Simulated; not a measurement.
# Au2Rb2Se2, r2SCAN: a self-consistent calculation at fixed positions

Program: an electronic-structure code (development build), plane waves with its own PAW datasets. The cell is strained, with displaced atoms. It was generated, and needn't be a real material.

## Input

Lengths are in Å, energies in eV and positions fractional. Keys for the starting density, mixing and convergence are left out.

```yaml
crystal:
  lattice:
    - [3.521864, 4.043878, 0.000637]
    - [3.453802, -3.988478, 0.053582]
    - [-0.053915, 0.042854, -6.816628]
  atoms:
    - { symbol: Au, position: [0.004825, 0.99363, 0.993938] }
    - { symbol: Au, position: [0.980443, 0.001604, 0.494967] }
    - { symbol: Rb, position: [0.354072, 0.628878, 0.752953] }
    - { symbol: Rb, position: [0.629842, 0.368924, 0.234476] }
    - { symbol: Se, position: [0.815864, 0.208659, 0.757945] }
    - { symbol: Se, position: [0.19742, 0.797093, 0.236181] }
kpoints:
  mp_grid: { grid: [4, 4, 3], shift: [0.5, 0.0, 0.5] }
magnetization:
  spin_polarized: false
scf:
  occupations: { method: gaussian, width: 0.0844 }
  lower_state_search: "off"
hamiltonian:
  pseudopotentials: { kind: paw }
  xc: r2scan
basis:
  ecutwfc: 500
```

## Result

- Free energy: -43843.9916 eV per cell, -7307.3319 eV per atom (its zero depends on the PAW datasets)
- Energy extrapolated to zero smearing: -43843.9916 eV per cell
- Valence electrons: 88
- k-points at the start of the run: 24
- Spin: not polarised

Electrons near each atom are the smooth valence density's integral over a sphere (radii in Å: Au 1.40, Rb 1.40, Se 1.40). The spheres may overlap, only waves up to 11 Å⁻¹ are summed, and the values aren't ionic charges.

| Atom | Electrons |
|---|---|
| Au 1 | 18.11 |
| Au 2 | 17.99 |
| Rb 3 | 7.47 |
| Rb 4 | 7.46 |
| Se 5 | 15.39 |
| Se 6 | 15.32 |

Long-wave Fourier components of the smooth valence density, as the integral over the cell of the density times exp(-iG·r), in electrons:

| h k l | d, Å | Re | Im |
|---|---|---|---|
| 0 0 1 | 6.816 | 2.88 | 0.17 |
| 1 0 0 | 5.310 | 33.7 | 0.62 |
| 0 1 0 | 5.223 | 30.7 | 0.28 |
| 1 0 -1 | 4.196 | 15.6 | -3.95 |
| 0 1 -1 | 4.187 | -16.5 | 1.27 |
| 1 0 1 | 4.182 | -15.0 | -0.86 |
| 0 1 1 | 4.106 | 16.4 | 0.43 |
| 1 -1 0 | 4.016 | 6.83 | 1.32 |
| 1 1 0 | 3.487 | 59.5 | 0.77 |
| 1 -1 1 | 3.480 | -25.2 | -3.32 |
| 1 -1 -1 | 3.440 | 22.5 | -3.27 |
| 0 0 2 | 3.408 | -7.15 | 0.20 |
| 1 1 -1 | 3.124 | 0.41 | -1.26 |
| 1 1 1 | 3.085 | 3.75 | -1.28 |

This state isn't known to be the ground state.
